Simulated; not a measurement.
# OH2, r2SCAN: a self-consistent calculation at fixed positions

Program: an electronic-structure code (development build), plane waves with its own PAW datasets. The system is an isolated atom, molecule or cluster in a periodic box.

## Input

Lengths are in Å, energies in eV and positions fractional. Keys for the starting density, mixing and convergence are left out.

```yaml
crystal:
  lattice:
    - [10.951455, 0.0, 0.0]
    - [0.0, 11.008687, 0.0]
    - [0.0, 0.0, 9.998914]
  atoms:
    - { symbol: O, position: [0.462543712, 0.466634258, 0.506224314] }
    - { symbol: H, position: [0.549172162, 0.448484078, 0.49411667] }
    - { symbol: H, position: [0.450827838, 0.551515922, 0.493775686] }
kpoints:
  mp_grid: { grid: [1, 1, 1], shift: [0.0, 0.0, 0.0] }
magnetization:
  spin_polarized: false
scf:
  occupations: { method: fermi_dirac }
  lower_state_search: "off"
hamiltonian:
  pseudopotentials: { kind: paw }
  xc: r2scan
basis:
  ecutwfc: 500
```

## Result

- Free energy: -600.3496 eV per cell, -200.1165 eV per atom (its zero depends on the PAW datasets)
- Energy extrapolated to zero smearing: -600.3496 eV per cell
- Valence electrons: 8
- k-points at the start of the run: 1
- Spin: not polarised

Electrons near each atom are the smooth valence density's integral over a sphere (radii in Å: O 0.95, H 0.66). The spheres may overlap, only waves up to 11 Å⁻¹ are summed, and the values aren't ionic charges.

| Atom | Electrons |
|---|---|
| O 1 | 5.99 |
| H 2 | 1.02 |
| H 3 | 1.09 |

Long-wave Fourier components of the smooth valence density, as its integral over the cell times exp(-iG·r), in electrons:

| h k l | d, Å | Re | Im |
|---|---|---|---|
| 0 1 0 | 11.009 | -7.57 | -1.35 |
| 1 0 0 | 10.951 | -7.53 | -1.51 |
| 0 0 1 | 9.999 | -7.69 | 0.20 |
| 1 1 0 | 7.764 | 6.93 | 2.70 |
| 1 -1 0 | 7.764 | 7.35 | 0.16 |
| 0 1 1 | 7.402 | 7.33 | 1.10 |
| 0 1 -1 | 7.402 | 7.23 | 1.49 |
| 1 0 1 | 7.384 | 7.30 | 1.26 |
| 1 0 -1 | 7.384 | 7.20 | 1.64 |
| 1 1 1 | 6.132 | -6.76 | -2.43 |
| 1 1 -1 | 6.132 | -6.57 | -2.77 |
| 1 -1 1 | 6.132 | -7.08 | 0.04 |
| 1 -1 -1 | 6.132 | -7.06 | -0.35 |
| 0 2 0 | 5.504 | 6.42 | 2.41 |

This state isn't known to be the ground state.
